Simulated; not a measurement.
# TeBiCa3, HSE06: a self-consistent calculation at fixed positions

Program: an electronic-structure code (development build), plane waves with its own PAW datasets. The cell is a known structure type with other elements put in, at an estimated volume. It was generated, and needn't be a real material.

## Input

Lengths are in Å, energies in eV and positions fractional. Keys for the starting density, mixing and convergence are left out.

```yaml
crystal:
  lattice:
    - [5.28958, 0.0, 0.0]
    - [0.0, 5.28958, 0.0]
    - [0.0, 0.0, 5.28958]
  atoms:
    - { symbol: Te, position: [0.5, 0.5, 0.5] }
    - { symbol: Bi, position: [0.0, 0.0, 0.0] }
    - { symbol: Ca, position: [0.0, 0.5, 0.5] }
    - { symbol: Ca, position: [0.5, 0.0, 0.5] }
    - { symbol: Ca, position: [0.5, 0.5, 0.0] }
kpoints:
  mp_grid: { grid: [2, 2, 2], shift: [0, 0, 0] }
magnetization:
  spin_polarized: false
scf:
  occupations: { method: cold, width: 0.0195 }
hamiltonian:
  pseudopotentials: { kind: paw }
  xc: hse06
basis:
  ecutwfc: 420
```

## Result

The hybrid ran on the mesh above. Its free energy and density were then corrected to a 4×4×4 mesh, by adding the change that a PBE run showed between the two meshes.

- Free energy: -24839.5070 eV per cell, -4967.9014 eV per atom (its zero depends on the PAW datasets)
- Valence electrons: 61
- k-points at the start of the run: 4
- Spin: not polarised

Electrons near each atom are the smooth valence density's integral over a sphere (radii in Å: Te 1.40, Bi 1.40, Ca 1.40). The spheres may overlap, only waves up to 11 Å⁻¹ are summed, and the values aren't ionic charges.

| Atom | Electrons |
|---|---|
| Te 1 | 14.73 |
| Bi 2 | 12.84 |
| Ca 3 | 8.63 |
| Ca 4 | 8.63 |
| Ca 5 | 8.63 |

Long-wave Fourier components of the smooth valence density, as its integral over the cell times exp(-iG·r), in electrons:

| h k l | d, Å | Re | Im |
|---|---|---|---|
| 0 0 1 | 5.290 | -9.12 | 0.00 |
| 0 1 0 | 5.290 | -9.12 | 0.00 |
| 1 0 0 | 5.290 | -9.12 | 0.00 |
| 0 1 1 | 3.740 | 14.5 | 0.00 |
| 0 1 -1 | 3.740 | 14.5 | 0.00 |
| 1 0 1 | 3.740 | 14.5 | 0.00 |
| 1 0 -1 | 3.740 | 14.5 | 0.00 |
| 1 1 0 | 3.740 | 14.5 | 0.00 |
| 1 -1 0 | 3.740 | 14.5 | 0.00 |
| 1 1 1 | 3.054 | 15.4 | 0.00 |
| 1 1 -1 | 3.054 | 15.4 | 0.00 |
| 1 -1 1 | 3.054 | 15.4 | 0.00 |
| 1 -1 -1 | 3.054 | 15.4 | 0.00 |
| 0 0 2 | 2.645 | 30.1 | 0.00 |

This state isn't known to be the ground state.
